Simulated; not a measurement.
# NbCu4Se8K2, r2SCAN: a self-consistent calculation at fixed positions

Program: an electronic-structure code (development build), plane waves with its own PAW datasets. The cell is a crystal's, with a point defect. It was generated, and needn't be a real material.

## Input

Lengths are in Å, energies in eV and positions fractional. Keys for the starting density, mixing and convergence are left out.

```yaml
crystal:
  lattice:
    - [-7.675363, -0.013645, 0.083355]
    - [-0.061745, 0.08483, 5.522974]
    - [-0.014102, 9.236133, 2.902228]
  atoms:
    - { symbol: Nb, position: [0.253577, 0.609298, 0.787054] }
    - { symbol: Cu, position: [0.01086, 0.487186, 0.001502] }
    - { symbol: Cu, position: [0.499324, 0.471072, 0.997926] }
    - { symbol: Se, position: [0.75478, 0.732096, 0.011372] }
    - { symbol: Se, position: [0.249052, 0.741422, 0.005273] }
    - { symbol: K, position: [0.76018, 0.927034, 0.627643] }
    - { symbol: K, position: [0.261271, 0.558449, 0.370921] }
    - { symbol: Se, position: [0.749391, 0.525924, 0.440936] }
    - { symbol: Se, position: [0.254694, 0.964124, 0.568895] }
    - { symbol: Cu, position: [0.747883, 0.893235, 0.218048] }
    - { symbol: Cu, position: [0.234356, 0.111565, 0.780668] }
    - { symbol: Se, position: [0.009424, 0.148624, 0.216884] }
    - { symbol: Se, position: [0.985523, 0.347068, 0.787682] }
    - { symbol: Se, position: [0.492417, 0.136504, 0.216535] }
    - { symbol: Se, position: [0.508074, 0.37446, 0.788048] }
kpoints:
  mp_grid: { grid: [3, 4, 2], shift: [0.0, 0.0, 0.0] }
magnetization:
  spin_polarized: false
scf:
  occupations: { method: fermi_dirac }
  lower_state_search: "off"
hamiltonian:
  pseudopotentials: { kind: paw }
  xc: r2scan
total_charge: -1
basis:
  ecutwfc: 500
```

## Result

- Free energy: -77999.0891 eV per cell, -5199.9393 eV per atom (its zero depends on the PAW datasets)
- Energy extrapolated to zero smearing: -77998.9045 eV per cell
- Valence electrons: 236
- k-points at the start of the run: 14
- Spin: not polarised

Electrons near each atom are the smooth valence density's integral over a sphere (radii in Å: Nb 1.40, Cu 1.40, Se 1.40, K 1.40). The spheres may overlap, only waves up to 11 Å⁻¹ are summed, and the values aren't ionic charges.

| Atom | Electrons |
|---|---|
| Nb 1 | 11.66 |
| Cu 2 | 18.83 |
| Cu 3 | 18.84 |
| Se 4 | 15.03 |
| Se 5 | 15.25 |
| K 6 | 7.81 |
| K 7 | 7.81 |
| Se 8 | 14.90 |
| Se 9 | 15.18 |
| Cu 10 | 18.52 |
| Cu 11 | 18.76 |
| Se 12 | 14.95 |
| Se 13 | 15.16 |
| Se 14 | 15.00 |
| Se 15 | 15.30 |

Long-wave Fourier components of the smooth valence density, as its integral over the cell times exp(-iG·r), in electrons:

| h k l | d, Å | Re | Im |
|---|---|---|---|
| 0 0 1 | 9.190 | 51.1 | 10.6 |
| 1 0 0 | 7.674 | 1.18 | -12.0 |
| 1 0 -1 | 5.902 | -41.3 | -5.71 |
| 1 0 1 | 5.879 | 43.5 | -2.10 |
| 0 1 1 | 5.332 | -17.9 | -15.9 |
| 0 1 0 | 5.243 | -18.4 | -2.79 |
| 0 0 2 | 4.595 | -9.50 | 1.65 |
| 1 1 1 | 4.421 | 17.7 | 29.8 |
| 1 1 0 | 4.374 | -12.1 | -9.51 |
| 1 -1 -1 | 4.338 | -14.5 | 18.2 |
| 1 -1 0 | 4.285 | 16.9 | -6.91 |
| 0 1 2 | 4.165 | -42.5 | 8.64 |
| 0 1 -1 | 4.040 | -45.3 | 25.9 |
| 1 0 -2 | 3.950 | -10.7 | 8.32 |

This state isn't known to be the ground state.
